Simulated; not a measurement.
# CuCr2S4, r2SCAN: a self-consistent calculation at fixed positions

Program: an electronic-structure code (development build), plane waves with its own PAW datasets. The cell is a known structure type with other elements put in, then strained and with its atoms displaced. It was generated, and needn't be a real material.

## Input

Lengths are in Å, energies in eV and positions fractional. Keys for the starting density, mixing and convergence are left out.

```yaml
crystal:
  lattice:
    - [3.7e-05, 3.457866, -0.029919]
    - [6.006222, 6.5e-05, -0.058912]
    - [-2.844652, 1.77762, -5.747202]
  atoms:
    - { symbol: Cu, position: [0.548546, 0.468853, 0.974473] }
    - { symbol: Cr, position: [0.241984, 0.752028, 0.485107] }
    - { symbol: Cr, position: [0.659565, 0.237637, 0.495427] }
    - { symbol: S, position: [0.822106, 0.473868, 0.302803] }
    - { symbol: S, position: [0.147347, 0.52866, 0.720661] }
    - { symbol: S, position: [0.303571, 0.972527, 0.289911] }
    - { symbol: S, position: [0.620015, 0.035357, 0.799795] }
kpoints:
  mp_grid: { grid: [6, 4, 3], shift: [0.5, 0.0, 0.0] }
magnetization:
  spin_polarized: false
scf:
  occupations: { method: fermi_dirac }
  lower_state_search: "off"
hamiltonian:
  pseudopotentials: { kind: paw }
  xc: r2scan
basis:
  ecutwfc: 500
```

## Result

- Free energy: -17021.2392 eV per cell, -2431.6056 eV per atom (its zero depends on the PAW datasets)
- Energy extrapolated to zero smearing: -17021.0818 eV per cell
- Valence electrons: 71
- k-points at the start of the run: 36
- Spin: not polarised

Electrons near each atom are the smooth valence density's integral over a sphere (radii in Å: Cu 1.40, Cr 1.40, S 1.32). The spheres may overlap, only waves up to 11 Å⁻¹ are summed, and the values aren't ionic charges.

| Atom | Electrons |
|---|---|
| Cu 1 | 18.37 |
| Cr 2 | 13.55 |
| Cr 3 | 13.66 |
| S 4 | 5.50 |
| S 5 | 5.48 |
| S 6 | 5.51 |
| S 7 | 5.20 |

Long-wave Fourier components of the smooth valence density, as the integral over the cell of the density times exp(-iG·r), in electrons:

| h k l | d, Å | Re | Im |
|---|---|---|---|
| 0 0 1 | 5.759 | -9.39 | 1.42 |
| 0 1 0 | 5.406 | -15.8 | -3.50 |
| 0 1 -1 | 5.243 | -16.6 | -0.71 |
| 1 0 1 | 3.327 | -11.8 | 4.17 |
| 1 0 0 | 3.296 | -19.3 | 2.49 |
| 0 1 1 | 3.291 | -12.5 | -5.77 |
| 0 1 -2 | 3.181 | -13.1 | -0.60 |
| 0 2 -1 | 3.001 | 27.9 | 2.81 |
| 1 -1 1 | 2.997 | 24.3 | 1.29 |
| 1 1 0 | 2.995 | 27.5 | 3.81 |
| 0 0 2 | 2.880 | 23.3 | 10.0 |
| 0 2 0 | 2.703 | 3.52 | 3.94 |
| 1 1 1 | 2.695 | -8.85 | -5.64 |
| 1 -1 0 | 2.663 | -9.45 | -12.3 |

This state isn't known to be the ground state. Spin polarisation was switched off, and a magnetic state may lie much lower.
